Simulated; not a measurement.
# Au2, HSE06: a self-consistent calculation at fixed positions

Program: an electronic-structure code (development build), plane waves with its own PAW datasets. The cell is a crystal's, with a point defect. It was generated, and needn't be a real material.

## Input

Lengths are in Å, energies in eV and positions fractional. Keys for the starting density, mixing and convergence are left out.

```yaml
crystal:
  lattice:
    - [0.034645, 3.801286, -0.027134]
    - [3.719618, 0.034645, -0.041292]
    - [1.927534, 1.951086, -4.557061]
  atoms:
    - { symbol: Au, position: [0.269459, 0.367778, 0.341757] }
    - { symbol: Au, position: [0.676408, 0.706213, 0.709645] }
kpoints:
  mp_grid: { grid: [3, 4, 3], shift: [0, 0, 0] }
magnetization:
  spin_polarized: false
scf:
  occupations: { method: fermi_dirac, width: 0.0779 }
hamiltonian:
  pseudopotentials: { kind: paw }
  xc: hse06
basis:
  ecutwfc: 420
```

## Result

The hybrid ran on the mesh above. Its free energy and density were then corrected to a 5×5×4 mesh, by adding the change that a PBE run showed between the two meshes.

- Free energy: -26302.5591 eV per cell, -13151.2796 eV per atom (its zero depends on the PAW datasets)
- Valence electrons: 38
- k-points at the start of the run: 19
- Spin: not polarised

Electrons near each atom are the smooth valence density's integral over a sphere (radii in Å: Au 1.40). The spheres may overlap, only waves up to 11 Å⁻¹ are summed, and the values aren't ionic charges.

| Atom | Electrons |
|---|---|
| Au 1 | 17.59 |
| Au 2 | 17.59 |

Long-wave Fourier components of the smooth valence density, as its integral over the cell times exp(-iG·r), in electrons:

| h k l | d, Å | Re | Im |
|---|---|---|---|
| 0 0 1 | 4.522 | -12.1 | 1.97 |
| 1 0 1 | 3.522 | -20.2 | -0.17 |
| 1 0 0 | 3.486 | -7.43 | -1.28 |
| 0 1 1 | 3.466 | -14.6 | 6.08 |
| 0 1 0 | 3.413 | -12.2 | 2.90 |
| 1 1 1 | 2.682 | 19.3 | -4.39 |
| 1 -1 0 | 2.634 | 18.6 | 7.92 |
| 1 0 2 | 2.378 | 16.4 | -2.52 |
| 0 1 2 | 2.367 | 15.1 | -9.39 |
| 1 0 -1 | 2.346 | 17.0 | 5.85 |
| 1 1 2 | 2.334 | -0.93 | 0.38 |
| 0 1 -1 | 2.317 | 17.7 | -1.26 |
| 1 -1 -1 | 2.282 | -8.66 | -5.48 |
| 1 1 0 | 2.281 | -12.1 | 0.76 |

This state isn't known to be the ground state.
